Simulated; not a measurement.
# LiMgF6, PBE: a self-consistent calculation at fixed positions

Program: an electronic-structure code (development build), plane waves with its own PAW datasets. The cell is a known structure type with other elements put in, at an estimated volume. It was generated, and needn't be a real material.

## Input

Lengths are in Å, energies in eV and positions fractional. Keys for the starting density, mixing and convergence are left out.

```yaml
crystal:
  lattice:
    - [2.502251, 4.334022, 0.0]
    - [-2.502251, 4.334022, 0.0]
    - [0.0, -2.889348, 4.505485]
  atoms:
    - { symbol: Li, position: [0.5, 0.5, 0.5] }
    - { symbol: Mg, position: [0.0, 0.0, 0.0] }
    - { symbol: F, position: [0.2352, 0.8902, 0.7615] }
    - { symbol: F, position: [0.6361, 0.2352, 0.7615] }
    - { symbol: F, position: [0.8902, 0.6361, 0.7615] }
    - { symbol: F, position: [0.7648, 0.1098, 0.2385] }
    - { symbol: F, position: [0.3639, 0.7648, 0.2385] }
    - { symbol: F, position: [0.1098, 0.3639, 0.2385] }
kpoints:
  mp_grid: { grid: [4, 4, 4], shift: [0.0, 0.0, 0.0] }
magnetization:
  spin_polarized: false
scf:
  occupations: { method: fermi_dirac, width: 0.1443 }
  lower_state_search: "off"
hamiltonian:
  pseudopotentials: { kind: paw }
  xc: pbe
basis:
  ecutwfc: 420
```

## Result

- Free energy: -6975.3492 eV per cell, -871.9186 eV per atom (its zero depends on the PAW datasets)
- Energy extrapolated to zero smearing: -6974.8896 eV per cell
- Valence electrons: 55
- k-points at the start of the run: 14
- Spin: not polarised

Electrons near each atom are the smooth valence density's integral over a sphere (radii in Å: Li 1.40, Mg 1.40, F 0.96). The spheres may overlap, only waves up to 11 Å⁻¹ are summed, and the values aren't ionic charges.

| Atom | Electrons |
|---|---|
| Li 1 | 3.34 |
| Mg 2 | 11.32 |
| F 3 | 6.54 |
| F 4 | 6.54 |
| F 5 | 6.54 |
| F 6 | 6.54 |
| F 7 | 6.54 |
| F 8 | 6.54 |

Long-wave Fourier components of the smooth valence density, as its integral over the cell times exp(-iG·r), in electrons:

| h k l | d, Å | Re | Im |
|---|---|---|---|
| 0 0 1 | 4.505 | 8.68 | 0.00 |
| 0 1 0 | 4.127 | 8.40 | 0.00 |
| 1 0 0 | 4.127 | 8.40 | 0.00 |
| 1 1 -1 | 4.127 | 8.40 | 0.00 |
| 0 1 -1 | 3.648 | 14.5 | 0.00 |
| 1 0 -1 | 3.648 | 14.5 | 0.00 |
| 1 1 0 | 3.648 | 14.5 | 0.00 |
| 0 1 1 | 2.665 | 4.72 | 0.00 |
| 1 0 1 | 2.665 | 4.72 | 0.00 |
| 1 1 -2 | 2.665 | 4.72 | 0.00 |
| 1 2 -1 | 2.502 | -5.20 | 0.00 |
| 1 -1 0 | 2.502 | -5.20 | 0.00 |
| 2 1 -1 | 2.502 | -5.20 | 0.00 |
| 0 1 -2 | 2.294 | 3.34 | 0.00 |

This state isn't known to be the ground state.
